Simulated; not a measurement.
# LaPd2IrB, PBE: a self-consistent calculation at fixed positions

Program: an electronic-structure code (development build), plane waves with its own PAW datasets. The cell is a crystal's, with a point defect. It was generated, and needn't be a real material.

## Input

Lengths are in Å, energies in eV and positions fractional. Keys for the starting density, mixing and convergence are left out.

```yaml
crystal:
  lattice:
    - [4.109327, -0.030638, -0.047016]
    - [-0.030638, 4.23918, 0.017725]
    - [-0.047016, 0.017725, 4.190953]
  atoms:
    - { symbol: La, position: [0.981163, 0.015553, 0.984544] }
    - { symbol: Pd, position: [0.022475, 0.491844, 0.509208] }
    - { symbol: Pd, position: [0.49892, 0.991934, 0.487557] }
    - { symbol: Ir, position: [0.480768, 0.491301, 0.012192] }
    - { symbol: B, position: [0.502239, 0.487439, 0.519334] }
kpoints:
  mp_grid: { grid: [5, 4, 4], shift: [0.0, 0.5, 0.0] }
magnetization:
  spin_polarized: false
scf:
  occupations: { method: fermi_dirac }
  lower_state_search: "off"
hamiltonian:
  pseudopotentials: { kind: paw }
  xc: pbe
basis:
  ecutwfc: 420
```

## Result

- Free energy: -32289.0245 eV per cell, -6457.8049 eV per atom (its zero depends on the PAW datasets)
- Energy extrapolated to zero smearing: -32288.9897 eV per cell
- Valence electrons: 67
- k-points at the start of the run: 40
- Spin: not polarised

Electrons near each atom are the smooth valence density's integral over a sphere (radii in Å: La 1.40, Pd 1.40, Ir 1.40, B 1.15). The spheres may overlap, only waves up to 11 Å⁻¹ are summed, and the values aren't ionic charges.

| Atom | Electrons |
|---|---|
| La 1 | 8.50 |
| Pd 2 | 17.76 |
| Pd 3 | 17.67 |
| Ir 4 | 16.31 |
| B 5 | 3.54 |

Long-wave Fourier components of the smooth valence density, as its integral over the cell times exp(-iG·r), in electrons:

| h k l | d, Å | Re | Im |
|---|---|---|---|
| 0 1 0 | 4.239 | -8.50 | -1.52 |
| 0 0 1 | 4.190 | -11.3 | -0.40 |
| 1 0 0 | 4.108 | -8.53 | -2.85 |
| 0 1 1 | 2.992 | -4.50 | -1.43 |
| 1 -1 0 | 2.972 | -7.86 | 4.11 |
| 0 1 -1 | 2.968 | -4.68 | -0.21 |
| 1 0 -1 | 2.967 | -4.37 | -1.56 |
| 1 1 0 | 2.929 | -8.08 | 2.24 |
| 1 0 1 | 2.901 | -4.47 | 3.42 |
| 1 -1 -1 | 2.450 | 28.5 | -1.09 |
| 1 1 -1 | 2.412 | 28.0 | 1.03 |
| 1 -1 1 | 2.399 | 27.6 | -1.15 |
| 1 1 1 | 2.389 | 27.6 | 0.97 |
| 0 2 0 | 2.119 | 24.5 | 2.09 |

This state isn't known to be the ground state.
